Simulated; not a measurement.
# KErS2, HSE06: a self-consistent calculation at fixed positions

Program: an electronic-structure code (development build), plane waves with its own PAW datasets. The cell is a known structure type with other elements put in, at an estimated volume. It was generated, and needn't be a real material.

## Input

Lengths are in Å, energies in eV and positions fractional. Keys for the starting density, mixing and convergence are left out.

```yaml
crystal:
  lattice:
    - [2.022731, 3.503471, 0.0]
    - [-2.022731, 3.503471, 0.0]
    - [-2.022731, 1.16782, 7.32194]
  atoms:
    - { symbol: K, position: [0.0, 0.0, 0.0] }
    - { symbol: Er, position: [0.5, 0.0, 0.5], spin: 3.0 }
    - { symbol: S, position: [0.2345, 0.531, 0.7035] }
    - { symbol: S, position: [0.7655, 0.469, 0.2965] }
kpoints:
  mp_grid: { grid: [5, 5, 3], shift: [0, 0, 0] }
magnetization:
  spin_polarized: true
scf:
  occupations: { method: fermi_dirac }
hamiltonian:
  pseudopotentials: { kind: paw }
  xc: hse06
basis:
  ecutwfc: 420
```

## Result

- Free energy: -15439.2080 eV per cell, -3859.8020 eV per atom (its zero depends on the PAW datasets)
- Energy extrapolated to zero smearing: -15439.2080 eV per cell
- Valence electrons: 43
- k-points at the start of the run: 24
- Spin: collinear
- Total spin moment of the cell: about 3.0 μB

Electrons near each atom are the smooth valence density's integral over a sphere (radii in Å: K 1.40, Er 1.40, S 1.32). The spheres may overlap, only waves up to 11 Å⁻¹ are summed, and the values aren't ionic charges. The spin moments are the program's own, from other spheres that don't overlap.

| Atom | Electrons | Spin moment, μB |
|---|---|---|
| K 1 | 7.86 | 0.00 |
| Er 2 | 19.68 | 3.00 |
| S 3 | 5.41 | -0.01 |
| S 4 | 5.41 | -0.01 |

Long-wave Fourier components of the smooth valence density, as its integral over the cell times exp(-iG·r), in electrons:

| h k l | d, Å | Re | Im |
|---|---|---|---|
| 0 0 1 | 7.322 | -15.2 | 0.00 |
| 0 0 2 | 3.661 | 15.9 | 0.00 |
| 0 1 1 | 3.460 | -9.18 | 0.00 |
| 1 0 0 | 3.460 | -9.18 | 0.00 |
| 1 1 0 | 3.460 | -9.18 | 0.00 |
| 1 1 1 | 3.338 | 14.5 | 0.00 |
| 0 1 0 | 3.338 | 14.5 | 0.00 |
| 1 0 -1 | 3.338 | 14.5 | 0.00 |
| 0 1 2 | 2.954 | 24.0 | 0.00 |
| 1 0 1 | 2.954 | 24.0 | 0.00 |
| 1 1 -1 | 2.954 | 24.0 | 0.00 |
| 0 1 -1 | 2.739 | -6.72 | 0.00 |
| 1 0 -2 | 2.739 | -6.72 | 0.00 |
| 1 1 2 | 2.739 | -6.72 | 0.00 |

This state isn't known to be the ground state. A hybrid can settle in a wrong state on a partly filled d or f shell, so these values are doubtful.
